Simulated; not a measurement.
# Li8Zn4I4, revPBE: a self-consistent calculation at fixed positions

Program: an electronic-structure code (development build), plane waves with its own PAW datasets. The cell is a known structure type with other elements put in, at an estimated volume. It was generated, and needn't be a real material.

## Input

Lengths are in Å, energies in eV and positions fractional. Keys for the starting density, mixing and convergence are left out.

```yaml
crystal:
  lattice:
    - [4.96919, 0.0, 0.0]
    - [-2.484595, 4.303445, 0.0]
    - [0.0, 0.0, 19.244936]
  atoms:
    - { symbol: Li, position: [0.3333, 0.6667, 0.042] }
    - { symbol: Li, position: [0.6667, 0.3333, 0.958] }
    - { symbol: Zn, position: [0.0, 0.0, 0.385] }
    - { symbol: Zn, position: [0.0, 0.0, 0.615] }
    - { symbol: Li, position: [0.3333, 0.6667, 0.542] }
    - { symbol: Li, position: [0.6667, 0.3333, 0.458] }
    - { symbol: Zn, position: [0.0, 0.0, 0.135] }
    - { symbol: Zn, position: [0.0, 0.0, 0.865] }
    - { symbol: I, position: [0.3333, 0.6667, 0.875] }
    - { symbol: I, position: [0.6667, 0.3333, 0.125] }
    - { symbol: Li, position: [0.3333, 0.6667, 0.708] }
    - { symbol: Li, position: [0.6667, 0.3333, 0.292] }
    - { symbol: Li, position: [0.3333, 0.6667, 0.208] }
    - { symbol: Li, position: [0.6667, 0.3333, 0.792] }
    - { symbol: I, position: [0.3333, 0.6667, 0.375] }
    - { symbol: I, position: [0.6667, 0.3333, 0.625] }
kpoints:
  mp_grid: { grid: [4, 4, 1], shift: [0.0, 0.0, 0.5] }
magnetization:
  spin_polarized: false
scf:
  occupations: { method: gaussian, width: 0.2761 }
  lower_state_search: "off"
hamiltonian:
  pseudopotentials: { kind: paw }
  xc: revpbe
basis:
  ecutwfc: 420
```

## Result

- Free energy: -45009.7127 eV per cell, -2813.1070 eV per atom (its zero depends on the PAW datasets)
- Energy extrapolated to zero smearing: -45009.5348 eV per cell
- Valence electrons: 140
- k-points at the start of the run: 7
- Spin: not polarised

Electrons near each atom are the smooth valence density's integral over a sphere (radii in Å: Li 1.40, Zn 1.40, I 1.40). The spheres may overlap, only waves up to 11 Å⁻¹ are summed, and the values aren't ionic charges.

| Atom | Electrons |
|---|---|
| Li 1 | 2.32 |
| Li 2 | 2.32 |
| Zn 3 | 11.07 |
| Zn 4 | 11.07 |
| Li 5 | 2.35 |
| Li 6 | 2.35 |
| Zn 7 | 11.07 |
| Zn 8 | 11.07 |
| I 9 | 15.05 |
| I 10 | 15.05 |
| Li 11 | 2.30 |
| Li 12 | 2.30 |
| Li 13 | 2.37 |
| Li 14 | 2.37 |
| I 15 | 15.08 |
| I 16 | 15.08 |

Long-wave Fourier components of the smooth valence density, as its integral over the cell times exp(-iG·r), in electrons:

| h k l | d, Å | Re | Im |
|---|---|---|---|
| 0 0 1 | 19.245 | -2.11 | 0.00 |
| 0 0 3 | 6.415 | -5.82 | 0.00 |
| 0 0 4 | 4.811 | -84.8 | 0.00 |
| 0 1 0 | 4.303 | 5.89 | 0.00 |
| 1 0 0 | 4.303 | 5.89 | 0.00 |
| 1 -1 0 | 4.303 | 5.85 | 0.00 |
| 0 1 1 | 4.200 | -1.73 | 0.00 |
| 0 1 -1 | 4.200 | -1.77 | 0.00 |
| 1 0 1 | 4.200 | -1.77 | 0.00 |
| 1 0 -1 | 4.200 | -1.73 | 0.00 |
| 1 -1 1 | 4.200 | -1.73 | 0.00 |
| 1 -1 -1 | 4.200 | -1.77 | 0.00 |
| 0 1 2 | 3.929 | -35.3 | 0.00 |
| 0 1 -2 | 3.929 | 35.3 | 0.00 |

This state isn't known to be the ground state.
